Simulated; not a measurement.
# Tl2S4Co4, a composed functional: a self-consistent calculation at fixed positions

Program: an electronic-structure code (development build), plane waves with its own PAW datasets. The cell is a crystal's, with a point defect. It was generated, and needn't be a real material.

## Input

Lengths are in Å, energies in eV and positions fractional. Keys for the starting density, mixing and convergence are left out.

```yaml
crystal:
  lattice:
    - [-0.202198, 7.553064, -0.163813]
    - [3.82098, -0.101099, 0.027128]
    - [1.81236, 1.981376, -6.721296]
  atoms:
    - { symbol: Tl, position: [0.01465, 0.988904, 0.005643] }
    - { symbol: Tl, position: [0.513717, 0.00382, 0.986029] }
    - { symbol: S, position: [0.171949, 0.332049, 0.291366] }
    - { symbol: S, position: [0.672255, 0.359838, 0.291763] }
    - { symbol: S, position: [0.326961, 0.673338, 0.69325] }
    - { symbol: Co, position: [0.817298, 0.645156, 0.707427] }
    - { symbol: Co, position: [0.379436, 0.242247, 0.496054] }
    - { symbol: Co, position: [0.875798, 0.247119, 0.495351] }
    - { symbol: S, position: [0.125281, 0.730873, 0.500915] }
    - { symbol: Co, position: [0.627458, 0.764091, 0.498808] }
kpoints:
  mp_grid: { grid: [3, 5, 3], shift: [0.5, 0.0, 0.0] }
magnetization:
  spin_polarized: false
scf:
  occupations: { method: fermi_dirac, width: 0.0112 }
  lower_state_search: "off"
hamiltonian:
  pseudopotentials: { kind: paw }
  xc: { exchange: slater, correlation: lda }
basis:
  ecutwfc: 420
```

## Result

- Free energy: -46019.1372 eV per cell, -4601.9137 eV per atom (its zero depends on the PAW datasets)
- Energy extrapolated to zero smearing: -46019.1326 eV per cell
- Valence electrons: 118
- k-points at the start of the run: 23
- Spin: not polarised

Electrons near each atom are the smooth valence density's integral over a sphere (radii in Å: Tl 1.40, S 1.32, Co 1.39). The spheres may overlap, only waves up to 11 Å⁻¹ are summed, and the values aren't ionic charges.

| Atom | Electrons |
|---|---|
| Tl 1 | 11.15 |
| Tl 2 | 11.17 |
| S 3 | 5.33 |
| S 4 | 5.33 |
| S 5 | 5.39 |
| Co 6 | 16.53 |
| Co 7 | 16.87 |
| Co 8 | 16.75 |
| S 9 | 5.34 |
| Co 10 | 16.79 |

Long-wave Fourier components of the smooth valence density, as the integral over the cell of the density times exp(-iG·r), in electrons:

| h k l | d, Å | Re | Im |
|---|---|---|---|
| 1 0 0 | 7.178 | -3.62 | 18.1 |
| 0 0 1 | 6.689 | -38.8 | 9.93 |
| 1 0 1 | 5.883 | -2.87 | -7.66 |
| 1 0 -1 | 4.279 | 16.1 | -13.2 |
| 0 1 0 | 3.682 | 4.52 | -1.80 |
| 2 0 1 | 3.670 | 2.61 | -22.1 |
| 0 1 1 | 3.658 | -0.76 | 2.88 |
| 2 0 0 | 3.589 | 1.88 | 15.0 |
| 1 0 2 | 3.469 | -6.92 | -4.70 |
| 1 -1 0 | 3.465 | 10.7 | -2.52 |
| 0 0 2 | 3.344 | 38.9 | -3.46 |
| 1 1 1 | 3.313 | 13.2 | -2.71 |
| 1 -1 -1 | 3.208 | -15.6 | -9.09 |
| 1 1 0 | 3.116 | -18.1 | -8.86 |

This state isn't known to be the ground state. Spin polarisation was switched off, and a magnetic state may lie much lower.
